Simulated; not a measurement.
# Zr4Ge2S8, r2SCAN: a self-consistent calculation at fixed positions

Program: an electronic-structure code (development build), plane waves with its own PAW datasets. The cell is a known structure type with other elements put in, at an estimated volume. It was generated, and needn't be a real material.

## Input

Lengths are in Å, energies in eV and positions fractional. Keys for the starting density, mixing and convergence are left out.

```yaml
crystal:
  lattice:
    - [0.0, 5.200531, 5.200531]
    - [5.200531, 0.0, 5.200531]
    - [5.200531, 5.200531, 0.0]
  atoms:
    - { symbol: Zr, position: [0.625, 0.625, 0.625] }
    - { symbol: Zr, position: [0.125, 0.625, 0.625] }
    - { symbol: Zr, position: [0.625, 0.625, 0.125] }
    - { symbol: Zr, position: [0.625, 0.125, 0.625] }
    - { symbol: Ge, position: [0.0, 0.0, 0.0] }
    - { symbol: Ge, position: [0.25, 0.25, 0.25] }
    - { symbol: S, position: [0.375, 0.375, 0.375] }
    - { symbol: S, position: [0.375, 0.875, 0.875] }
    - { symbol: S, position: [0.375, 0.375, 0.875] }
    - { symbol: S, position: [0.875, 0.375, 0.875] }
    - { symbol: S, position: [0.875, 0.375, 0.375] }
    - { symbol: S, position: [0.875, 0.875, 0.875] }
    - { symbol: S, position: [0.375, 0.875, 0.375] }
    - { symbol: S, position: [0.875, 0.875, 0.375] }
kpoints:
  mp_grid: { grid: [3, 3, 3], shift: [0.0, 0.0, 0.0] }
magnetization:
  spin_polarized: false
scf:
  occupations: { method: fermi_dirac }
  lower_state_search: "off"
hamiltonian:
  pseudopotentials: { kind: paw }
  xc: r2scan
basis:
  ecutwfc: 500
```

## Result

- Free energy: -32649.2880 eV per cell, -2332.0920 eV per atom (its zero depends on the PAW datasets)
- Energy extrapolated to zero smearing: -32649.1836 eV per cell
- Valence electrons: 124
- k-points at the start of the run: 4
- Spin: not polarised

Electrons near each atom are the smooth valence density's integral over a sphere (radii in Å: Zr 1.40, Ge 1.40, S 1.32). The spheres may overlap, only waves up to 11 Å⁻¹ are summed, and the values aren't ionic charges.

| Atom | Electrons |
|---|---|
| Zr 1 | 10.08 |
| Zr 2 | 10.08 |
| Zr 3 | 10.08 |
| Zr 4 | 10.08 |
| Ge 5 | 13.31 |
| Ge 6 | 13.31 |
| S 7 | 5.58 |
| S 8 | 5.58 |
| S 9 | 5.58 |
| S 10 | 5.58 |
| S 11 | 5.58 |
| S 12 | 5.58 |
| S 13 | 5.58 |
| S 14 | 5.58 |

Long-wave Fourier components of the smooth valence density, as its integral over the cell times exp(-iG·r), in electrons:

| h k l | d, Å | Re | Im |
|---|---|---|---|
| 0 0 1 | 6.005 | -1.36 | 1.36 |
| 0 1 0 | 6.005 | -1.36 | 1.36 |
| 1 0 0 | 6.005 | -1.36 | 1.36 |
| 1 1 1 | 6.005 | -1.36 | -1.36 |
| 1 2 1 | 3.677 | 21.2 | 0.00 |
| 2 1 1 | 3.677 | 21.2 | 0.00 |
| 0 1 -1 | 3.677 | 21.2 | 0.00 |
| 1 0 -1 | 3.677 | 21.2 | 0.00 |
| 1 1 2 | 3.677 | 21.2 | 0.00 |
| 1 -1 0 | 3.677 | 21.2 | 0.00 |
| 1 2 2 | 3.136 | 18.5 | -18.5 |
| 2 1 2 | 3.136 | 18.5 | -18.5 |
| 0 1 2 | 3.136 | 18.5 | 18.5 |
| 0 2 1 | 3.136 | 18.5 | 18.5 |

This state isn't known to be the ground state.
